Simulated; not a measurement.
# Sr4Mg2Be6, r2SCAN: a self-consistent calculation at fixed positions

Program: an electronic-structure code (development build), plane waves with its own PAW datasets. The cell is a known structure type with other elements put in, at an estimated volume. It was generated, and needn't be a real material.

## Input

Lengths are in Å, energies in eV and positions fractional. Keys for the starting density, mixing and convergence are left out.

```yaml
crystal:
  lattice:
    - [6.045571, 0.0, 0.0]
    - [-3.022786, 5.235623, 0.0]
    - [0.0, 0.0, 9.623713]
  atoms:
    - { symbol: Sr, position: [0.3333, 0.6667, 0.05962] }
    - { symbol: Sr, position: [0.6666, 0.3333, 0.55962] }
    - { symbol: Sr, position: [0.3333, 0.6667, 0.44038] }
    - { symbol: Sr, position: [0.6667, 0.3334, 0.94038] }
    - { symbol: Mg, position: [0.0, 0.0, 0.0] }
    - { symbol: Mg, position: [0.0, 0.0, 0.5] }
    - { symbol: Be, position: [0.8336, 0.6672, 0.25] }
    - { symbol: Be, position: [0.1664, 0.8336, 0.75] }
    - { symbol: Be, position: [0.3328, 0.1664, 0.25] }
    - { symbol: Be, position: [0.1664, 0.3328, 0.75] }
    - { symbol: Be, position: [0.8336, 0.1664, 0.25] }
    - { symbol: Be, position: [0.6672, 0.8336, 0.75] }
kpoints:
  mp_grid: { grid: [4, 4, 2], shift: [0.0, 0.0, 0.5] }
magnetization:
  spin_polarized: false
scf:
  occupations: { method: fermi_dirac }
  lower_state_search: "off"
hamiltonian:
  pseudopotentials: { kind: paw }
  xc: r2scan
basis:
  ecutwfc: 500
```

## Result

- Free energy: -18627.0732 eV per cell, -1552.2561 eV per atom (its zero depends on the PAW datasets)
- Energy extrapolated to zero smearing: -18626.9233 eV per cell
- Valence electrons: 72
- k-points at the start of the run: 10
- Spin: not polarised

Electrons near each atom are the smooth valence density's integral over a sphere (radii in Å: Sr 1.40, Mg 1.40, Be 1.31). The spheres may overlap, only waves up to 11 Å⁻¹ are summed, and the values aren't ionic charges.

| Atom | Electrons |
|---|---|
| Sr 1 | 8.02 |
| Sr 2 | 8.02 |
| Sr 3 | 8.02 |
| Sr 4 | 8.02 |
| Mg 5 | 8.87 |
| Mg 6 | 8.87 |
| Be 7 | 1.27 |
| Be 8 | 1.27 |
| Be 9 | 1.27 |
| Be 10 | 1.27 |
| Be 11 | 1.27 |
| Be 12 | 1.27 |

Long-wave Fourier components of the smooth valence density, as its integral over the cell times exp(-iG·r), in electrons:

| h k l | d, Å | Re | Im |
|---|---|---|---|
| 1 0 0 | 5.236 | 4.10 | 0.00 |
| 0 1 0 | 5.236 | 4.10 | 0.00 |
| 1 -1 0 | 5.236 | 4.09 | 0.00 |
| 0 0 2 | 4.812 | 29.9 | 0.00 |
| 1 0 1 | 4.599 | -6.50 | 0.00 |
| 1 0 -1 | 4.599 | 6.50 | 0.00 |
| 0 1 1 | 4.599 | 6.50 | 0.00 |
| 0 1 -1 | 4.599 | -6.50 | 0.00 |
| 1 -1 1 | 4.599 | 6.50 | 0.00 |
| 1 -1 -1 | 4.599 | -6.50 | 0.00 |
| 1 0 2 | 3.543 | 6.48 | 0.00 |
| 1 0 -2 | 3.543 | 6.49 | 0.00 |
| 0 1 2 | 3.543 | 6.48 | 0.00 |
| 0 1 -2 | 3.543 | 6.49 | 0.00 |

This state isn't known to be the ground state.
